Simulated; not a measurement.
# Ge2LaRh2, PBE: a self-consistent calculation at fixed positions

Program: an electronic-structure code (development build), plane waves with its own PAW datasets. The cell is disordered. It was generated, and needn't be a real material.

## Input

Lengths are in Å, energies in eV and positions fractional. Keys for the starting density, mixing and convergence are left out.

```yaml
crystal:
  lattice:
    - [3.54301, 0.217893, -0.168915]
    - [0.789921, 4.725637, 0.430931]
    - [-0.061997, -0.072646, 6.042973]
  atoms:
    - { symbol: Ge, position: [0.238778, 0.662196, 0.327227] }
    - { symbol: Ge, position: [0.748745, 0.556445, 0.111995] }
    - { symbol: La, position: [0.292133, 0.431833, 0.762706] }
    - { symbol: Rh, position: [0.994563, 0.972598, 0.981003] }
    - { symbol: Rh, position: [0.866611, 0.081855, 0.488708] }
kpoints:
  mp_grid: { grid: [5, 4, 3], shift: [0.0, 0.0, 0.0] }
magnetization:
  spin_polarized: false
scf:
  occupations: { method: tetrahedron }
  lower_state_search: "off"
hamiltonian:
  pseudopotentials: { kind: paw }
  xc: pbe
basis:
  ecutwfc: 420
```

## Result

- Free energy: -27644.7566 eV per cell, -5528.9513 eV per atom (its zero depends on the PAW datasets)
- Valence electrons: 73
- k-points at the start of the run: 31
- Spin: not polarised

Electrons near each atom are the smooth valence density's integral over a sphere (radii in Å: Ge 1.40, La 1.40, Rh 1.40). The spheres may overlap, only waves up to 11 Å⁻¹ are summed, and the values aren't ionic charges.

| Atom | Electrons |
|---|---|
| Ge 1 | 13.41 |
| Ge 2 | 13.40 |
| La 3 | 8.44 |
| Rh 4 | 16.26 |
| Rh 5 | 16.04 |

Long-wave Fourier components of the smooth valence density, as its integral over the cell times exp(-iG·r), in electrons:

| h k l | d, Å | Re | Im |
|---|---|---|---|
| 0 0 1 | 6.008 | 4.30 | -10.2 |
| 0 1 0 | 4.673 | 2.43 | 6.70 |
| 0 1 1 | 3.864 | 8.16 | 14.1 |
| 0 1 -1 | 3.536 | -15.8 | -0.88 |
| 1 0 0 | 3.457 | 19.3 | 4.42 |
| 1 1 0 | 3.137 | 25.4 | 6.56 |
| 1 0 -1 | 3.102 | 0.77 | 4.92 |
| 0 0 2 | 3.004 | 13.3 | 3.15 |
| 1 0 1 | 2.901 | 4.79 | 3.34 |
| 1 1 -1 | 2.791 | -1.32 | -5.37 |
| 1 1 1 | 2.771 | -9.93 | -14.6 |
| 0 1 2 | 2.639 | 18.6 | 1.72 |
| 1 -1 0 | 2.521 | 8.10 | 5.65 |
| 0 1 -2 | 2.428 | 21.9 | -12.0 |

This state isn't known to be the ground state.
